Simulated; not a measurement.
# VN2Cl2, a composed functional: a self-consistent calculation at fixed positions

Program: an electronic-structure code (development build), plane waves with its own PAW datasets. The cell is a known structure type with other elements put in, at an estimated volume. It was generated, and needn't be a real material.

## Input

Lengths are in Å, energies in eV and positions fractional. Keys for the starting density, mixing and convergence are left out.

```yaml
crystal:
  lattice:
    - [3.887146, 3.93979, 0.0]
    - [3.887146, -3.93979, 0.0]
    - [0.0, 0.0, -3.763835]
  atoms:
    - { symbol: V, position: [0.0, 0.0, 0.0] }
    - { symbol: "N", position: [0.25, 0.75, 0.0] }
    - { symbol: "N", position: [0.75, 0.25, 0.0] }
    - { symbol: Cl, position: [0.226, 0.226, 0.5] }
    - { symbol: Cl, position: [0.774, 0.774, 0.5] }
kpoints:
  mp_grid: { grid: [3, 3, 5], shift: [0.5, 0.5, 0.0] }
magnetization:
  spin_polarized: false
scf:
  occupations: { method: fermi_dirac, width: 0.082 }
  lower_state_search: "off"
hamiltonian:
  pseudopotentials: { kind: paw }
  xc: { exchange: { b88: 0.12, rpbe: 0.88 }, correlation: pbe }
basis:
  ecutwfc: 420
```

## Result

- Free energy: -5849.0394 eV per cell, -1169.8079 eV per atom (its zero depends on the PAW datasets)
- Energy extrapolated to zero smearing: -5848.9259 eV per cell
- Valence electrons: 37
- k-points at the start of the run: 12
- Spin: not polarised

Electrons near each atom are the smooth valence density's integral over a sphere (radii in Å: V 1.40, N 1.02, Cl 1.28). The spheres may overlap, only waves up to 11 Å⁻¹ are summed, and the values aren't ionic charges.

| Atom | Electrons |
|---|---|
| V 1 | 12.13 |
| N 2 | 4.28 |
| N 3 | 4.28 |
| Cl 4 | 6.10 |
| Cl 5 | 6.10 |

Long-wave Fourier components of the smooth valence density, as its integral over the cell times exp(-iG·r), in electrons:

| h k l | d, Å | Re | Im |
|---|---|---|---|
| 1 0 0 | 5.534 | 12.6 | 0.00 |
| 0 1 0 | 5.534 | 12.6 | 0.00 |
| 1 -1 0 | 3.940 | 10.9 | 0.00 |
| 1 1 0 | 3.887 | 8.54 | 0.00 |
| 0 0 1 | 3.764 | 7.96 | 0.00 |
| 0 1 1 | 3.112 | 7.27 | 0.00 |
| 0 1 -1 | 3.112 | 7.27 | 0.00 |
| 1 0 1 | 3.112 | 7.27 | 0.00 |
| 1 0 -1 | 3.112 | 7.27 | 0.00 |
| 2 0 0 | 2.767 | -4.00 | 0.00 |
| 0 2 0 | 2.767 | -4.00 | 0.00 |
| 1 -1 1 | 2.721 | -4.19 | 0.00 |
| 1 -1 -1 | 2.721 | -4.19 | 0.00 |
| 1 1 1 | 2.704 | 19.3 | 0.00 |

This state isn't known to be the ground state.
